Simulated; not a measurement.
# K2Cl2O6AgHg2Ti, PBE: a self-consistent calculation at fixed positions

Program: an electronic-structure code (development build), plane waves with its own PAW datasets. The cell is a stack of two films. It was generated, and needn't be a real material.

## Input

Lengths are in Å, energies in eV and positions fractional. Keys for the starting density, mixing and convergence are left out.

```yaml
crystal:
  lattice:
    - [4.278035, -0.017894, -0.001053]
    - [0.05447, 4.306088, 0.005446]
    - [-0.003587, 0.01843, 14.567148]
  atoms:
    - { symbol: K, position: [0.065229, 0.489307, 0.080805] }
    - { symbol: K, position: [0.087188, 0.513264, 0.410271] }
    - { symbol: Cl, position: [0.536269, 0.964519, 0.232091] }
    - { symbol: Cl, position: [0.575335, 0.997819, 0.567677] }
    - { symbol: O, position: [0.226649, 0.023971, 0.251878] }
    - { symbol: O, position: [0.259583, 0.051253, 0.58373] }
    - { symbol: O, position: [0.607396, 0.651151, 0.252034] }
    - { symbol: O, position: [0.628304, 0.683649, 0.584049] }
    - { symbol: O, position: [0.591109, 0.016276, 0.13136] }
    - { symbol: O, position: [0.628273, 0.040632, 0.461768] }
    - { symbol: Ag, position: [0.218063, 0.719649, 0.900994] }
    - { symbol: Hg, position: [0.711077, 0.724505, 0.770013] }
    - { symbol: Hg, position: [0.717071, 0.225616, 0.902011] }
    - { symbol: Ti, position: [0.211027, 0.225381, 0.772534] }
kpoints:
  mp_grid: { grid: [4, 4, 2], shift: [0.0, 0.5, 0.0] }
magnetization:
  spin_polarized: false
scf:
  occupations: { method: fermi_dirac }
  lower_state_search: "off"
hamiltonian:
  pseudopotentials: { kind: paw }
  xc: pbe
basis:
  ecutwfc: 420
```

## Result

- Free energy: -46343.8833 eV per cell, -3310.2774 eV per atom (its zero depends on the PAW datasets)
- Energy extrapolated to zero smearing: -46343.8085 eV per cell
- Valence electrons: 139
- k-points at the start of the run: 16
- Spin: not polarised

Electrons near each atom are the smooth valence density's integral over a sphere (radii in Å: K 1.40, Cl 1.28, O 0.95, Ag 1.40, Hg 1.40, Ti 1.40). The spheres may overlap, only waves up to 11 Å⁻¹ are summed, and the values aren't ionic charges.

| Atom | Electrons |
|---|---|
| K 1 | 7.83 |
| K 2 | 7.78 |
| Cl 3 | 9.96 |
| Cl 4 | 9.74 |
| O 5 | 6.09 |
| O 6 | 6.06 |
| O 7 | 6.03 |
| O 8 | 6.06 |
| O 9 | 5.88 |
| O 10 | 5.77 |
| Ag 11 | 18.10 |
| Hg 12 | 18.68 |
| Hg 13 | 18.66 |
| Ti 14 | 10.56 |

Long-wave Fourier components of the smooth valence density, as its integral over the cell times exp(-iG·r), in electrons:

| h k l | d, Å | Re | Im |
|---|---|---|---|
| 0 0 1 | 14.567 | 17.9 | 28.6 |
| 0 0 2 | 7.284 | -11.9 | 23.4 |
| 0 0 3 | 4.856 | -29.1 | 17.8 |
| 0 1 0 | 4.306 | 9.89 | 11.9 |
| 1 0 0 | 4.278 | -14.1 | 7.41 |
| 0 1 1 | 4.133 | -12.3 | -5.42 |
| 0 1 -1 | 4.127 | -3.92 | 0.94 |
| 1 0 -1 | 4.105 | 14.5 | -1.63 |
| 1 0 1 | 4.104 | -0.08 | -0.13 |
| 0 1 2 | 3.711 | -1.84 | -19.9 |
| 0 1 -2 | 3.703 | -3.72 | -0.06 |
| 1 0 -2 | 3.690 | 5.31 | -12.7 |
| 1 0 2 | 3.688 | 7.65 | 4.92 |
| 0 0 4 | 3.642 | -3.42 | -0.93 |

This state isn't known to be the ground state.
